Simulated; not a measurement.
# Ce2N2, PBE +U: a self-consistent calculation at fixed positions

Program: an electronic-structure code (development build), plane waves with its own PAW datasets. The cell is a known structure type with other elements put in, at an estimated volume. It was generated, and needn't be a real material.

## Input

Lengths are in Å, energies in eV and positions fractional. Keys for the starting density, mixing and convergence are left out.

```yaml
crystal:
  lattice:
    - [4.91968455, 2.45984227, 2.45984227]
    - [2.45984227, 4.91968455, 2.45984227]
    - [2.45984227, 2.45984227, 4.91968455]
  atoms:
    - { symbol: Ce, position: [0.0, 0.0, 0.0], spin: 1.0 }
    - { symbol: Ce, position: [0.5, 0.5, 0.5], spin: 1.0 }
    - { symbol: "N", position: [0.25, 0.25, 0.25] }
    - { symbol: "N", position: [0.75, 0.75, 0.75] }
kpoints:
  mp_grid: { grid: [6, 6, 6], shift: [0.0, 0.0, 0.0] }
magnetization:
  spin_polarized: true
scf:
  occupations: { method: fermi_dirac }
hamiltonian:
  pseudopotentials: { kind: paw }
  xc: pbe
  hubbard:
    projectors: all-electron-ortho-atomic
    sites: [{ species: Ce, l: f, u_eff: 2.4 }]
basis:
  ecutwfc: 420
```

## Result

- Free energy: -13922.9145 eV per cell, -3480.7286 eV per atom (its zero depends on the PAW datasets)
- Energy extrapolated to zero smearing: -13922.8655 eV per cell
- Valence electrons: 34
- k-points at the start of the run: 32
- Spin: collinear
- Total spin moment of the cell: about -1.1 μB

Electrons near each atom are the smooth valence density's integral over a sphere (radii in Å: Ce 1.40, N 1.02). The spheres may overlap, only waves up to 11 Å⁻¹ are summed, and the values aren't ionic charges. The spin moments are the program's own, from other spheres that don't overlap.

| Atom | Electrons | Spin moment, μB |
|---|---|---|
| Ce 1 | 9.54 | -0.47 |
| Ce 2 | 9.54 | -0.47 |
| N 3 | 4.90 | 0.02 |
| N 4 | 4.90 | 0.02 |

Long-wave Fourier components of the smooth valence density, as its integral over the cell times exp(-iG·r), in electrons:

| h k l | d, Å | Re | Im |
|---|---|---|---|
| 1 1 0 | 2.840 | 1.58 | 0.00 |
| 0 1 1 | 2.840 | 1.58 | 0.00 |
| 1 0 1 | 2.840 | 1.58 | 0.00 |
| 2 2 2 | 2.840 | 1.58 | 0.00 |
| 1 2 1 | 2.460 | 11.7 | 0.00 |
| 1 1 2 | 2.460 | 11.7 | 0.00 |
| 2 1 1 | 2.460 | 11.7 | 0.00 |
| 0 1 -1 | 1.739 | 4.11 | 0.00 |
| 1 0 -1 | 1.739 | 4.11 | 0.00 |
| 1 -1 0 | 1.739 | 4.11 | 0.00 |
| 2 3 3 | 1.739 | 4.11 | 0.00 |
| 3 3 2 | 1.739 | 4.11 | 0.00 |
| 3 2 3 | 1.739 | 4.11 | 0.00 |
| 0 2 0 | 1.483 | -2.46 | 0.00 |

This state isn't known to be the ground state. An open f shell has many self-consistent states, and a run often ends in a higher one.
